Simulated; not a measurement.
# P2K4Be, HSE06: a self-consistent calculation at fixed positions

Program: an electronic-structure code (development build), plane waves with its own PAW datasets. The cell is strained, with displaced atoms. It was generated, and needn't be a real material.

## Input

Lengths are in Å, energies in eV and positions fractional. Keys for the starting density, mixing and convergence are left out.

```yaml
crystal:
  lattice:
    - [5.467305, 0.048172, -0.055644]
    - [-2.691934, 4.812526, 0.086233]
    - [-0.111232, -3.123291, 8.432738]
  atoms:
    - { symbol: P, position: [0.078989, 0.157191, 0.228064] }
    - { symbol: P, position: [0.929044, 0.843959, 0.771396] }
    - { symbol: K, position: [0.367897, 0.732316, 0.125881] }
    - { symbol: K, position: [0.607008, 0.237846, 0.870126] }
    - { symbol: K, position: [0.201828, 0.40035, 0.614024] }
    - { symbol: K, position: [0.786442, 0.569783, 0.374149] }
    - { symbol: Be, position: [0.000147, 0.004582, 0.007589] }
kpoints:
  mp_grid: { grid: [3, 3, 1], shift: [0, 0, 0] }
magnetization:
  spin_polarized: false
scf:
  occupations: { method: cold, width: 0.0108 }
hamiltonian:
  pseudopotentials: { kind: paw }
  xc: hse06
basis:
  ecutwfc: 420
```

## Result

The hybrid ran on the mesh above. Its free energy and density were then corrected to a 4×4×2 mesh, by adding the change that a PBE run showed between the two meshes.

- Free energy: -7762.6172 eV per cell, -1108.9453 eV per atom (its zero depends on the PAW datasets)
- Valence electrons: 48
- k-points at the start of the run: 5
- Spin: not polarised

Electrons near each atom are the smooth valence density's integral over a sphere (radii in Å: P 1.39, K 1.40, Be 1.31). The spheres may overlap, only waves up to 11 Å⁻¹ are summed, and the values aren't ionic charges.

| Atom | Electrons |
|---|---|
| P 1 | 4.56 |
| P 2 | 4.46 |
| K 3 | 7.85 |
| K 4 | 7.85 |
| K 5 | 7.83 |
| K 6 | 7.83 |
| Be 7 | 2.34 |

Long-wave Fourier components of the smooth valence density, as its integral over the cell times exp(-iG·r), in electrons:

| h k l | d, Å | Re | Im |
|---|---|---|---|
| 0 0 1 | 8.469 | 2.47 | -0.34 |
| 0 1 -1 | 4.729 | 1.76 | -0.59 |
| 1 0 0 | 4.707 | 1.43 | -0.82 |
| 1 -1 0 | 4.668 | 2.04 | -0.16 |
| 0 1 0 | 4.556 | -6.61 | -1.15 |
| 1 0 -1 | 4.495 | -6.40 | -0.06 |
| 1 -1 1 | 4.385 | -5.07 | 0.10 |
| 0 0 2 | 4.234 | -5.15 | -0.08 |
| 1 -1 -1 | 3.844 | -7.77 | -0.07 |
| 1 0 1 | 3.816 | -7.41 | -0.71 |
| 0 1 -2 | 3.803 | -7.49 | -0.62 |
| 0 1 1 | 3.546 | 16.3 | 2.25 |
| 1 0 -2 | 3.498 | 16.4 | 0.20 |
| 1 -1 2 | 3.409 | 17.0 | 0.26 |

This state isn't known to be the ground state.
